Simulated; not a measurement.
# O8Na4Tl4, PBE: a self-consistent calculation at fixed positions

Program: an electronic-structure code (development build), plane waves with its own PAW datasets. The cell is disordered. It was generated, and needn't be a real material.

## Input

Lengths are in Å, energies in eV and positions fractional. Keys for the starting density, mixing and convergence are left out.

```yaml
crystal:
  lattice:
    - [7.417732, -1.172394, -0.328118]
    - [0.500444, 4.768625, 0.030996]
    - [1.005247, -1.500857, 6.448408]
  atoms:
    - { symbol: O, position: [0.873517, 0.10285, 0.821516] }
    - { symbol: O, position: [0.220999, 0.161324, 0.911411] }
    - { symbol: O, position: [0.660481, 0.229523, 0.941051] }
    - { symbol: O, position: [0.026353, 0.128728, 0.077933] }
    - { symbol: O, position: [0.355854, 0.869973, 0.916606] }
    - { symbol: O, position: [0.143824, 0.957529, 0.698434] }
    - { symbol: O, position: [0.111125, 0.785797, 0.955165] }
    - { symbol: O, position: [0.34863, 0.122842, 0.670075] }
    - { symbol: Na, position: [0.617359, 0.386199, 0.658418] }
    - { symbol: Na, position: [0.91794, 0.749179, 0.514718] }
    - { symbol: Na, position: [0.550129, 0.817039, 0.428076] }
    - { symbol: Na, position: [0.227518, 0.965608, 0.2717] }
    - { symbol: Tl, position: [0.661707, 0.803506, 0.005412] }
    - { symbol: Tl, position: [0.401777, 0.423652, 0.111941] }
    - { symbol: Tl, position: [0.240386, 0.496211, 0.574597] }
    - { symbol: Tl, position: [0.763411, 0.310428, 0.235084] }
kpoints:
  mp_grid: { grid: [3, 4, 3], shift: [0.0, 0.5, 0.0] }
magnetization:
  spin_polarized: false
scf:
  occupations: { method: fermi_dirac }
  lower_state_search: "off"
hamiltonian:
  pseudopotentials: { kind: paw }
  xc: pbe
basis:
  ecutwfc: 420
```

## Result

- Free energy: -56231.3322 eV per cell, -3514.4583 eV per atom (its zero depends on the PAW datasets)
- Energy extrapolated to zero smearing: -56231.1743 eV per cell
- Valence electrons: 136
- k-points at the start of the run: 18
- Spin: not polarised

Electrons near each atom are the smooth valence density's integral over a sphere (radii in Å: O 0.95, Na 1.40, Tl 1.40). The spheres may overlap, only waves up to 11 Å⁻¹ are summed, and the values aren't ionic charges.

| Atom | Electrons |
|---|---|
| O 1 | 5.38 |
| O 2 | 5.49 |
| O 3 | 5.65 |
| O 4 | 5.44 |
| O 5 | 5.43 |
| O 6 | 5.47 |
| O 7 | 5.35 |
| O 8 | 5.55 |
| Na 9 | 8.51 |
| Na 10 | 8.42 |
| Na 11 | 8.51 |
| Na 12 | 8.45 |
| Tl 13 | 11.52 |
| Tl 14 | 11.50 |
| Tl 15 | 11.37 |
| Tl 16 | 11.53 |

Long-wave Fourier components of the smooth valence density, as the integral over the cell of the density times exp(-iG·r), in electrons:

| h k l | d, Å | Re | Im |
|---|---|---|---|
| 1 0 0 | 7.439 | -10.7 | -7.71 |
| 0 0 1 | 6.501 | 12.9 | 4.41 |
| 1 0 1 | 5.255 | 4.73 | 6.88 |
| 0 1 0 | 4.696 | 10.8 | -3.33 |
| 1 0 -1 | 4.601 | -10.2 | 0.05 |
| 0 1 -1 | 4.219 | 11.6 | -14.7 |
| 1 -1 0 | 4.016 | 8.68 | -9.63 |
| 1 1 0 | 3.927 | 15.7 | -4.63 |
| 1 -1 1 | 3.854 | 10.0 | 7.96 |
| 2 0 0 | 3.720 | -19.2 | -9.35 |
| 1 1 -1 | 3.510 | 18.8 | -6.34 |
| 0 1 1 | 3.495 | 12.9 | -5.31 |
| 2 0 1 | 3.432 | 0.53 | -4.51 |
| 0 0 2 | 3.251 | 12.3 | -8.87 |

This state isn't known to be the ground state.
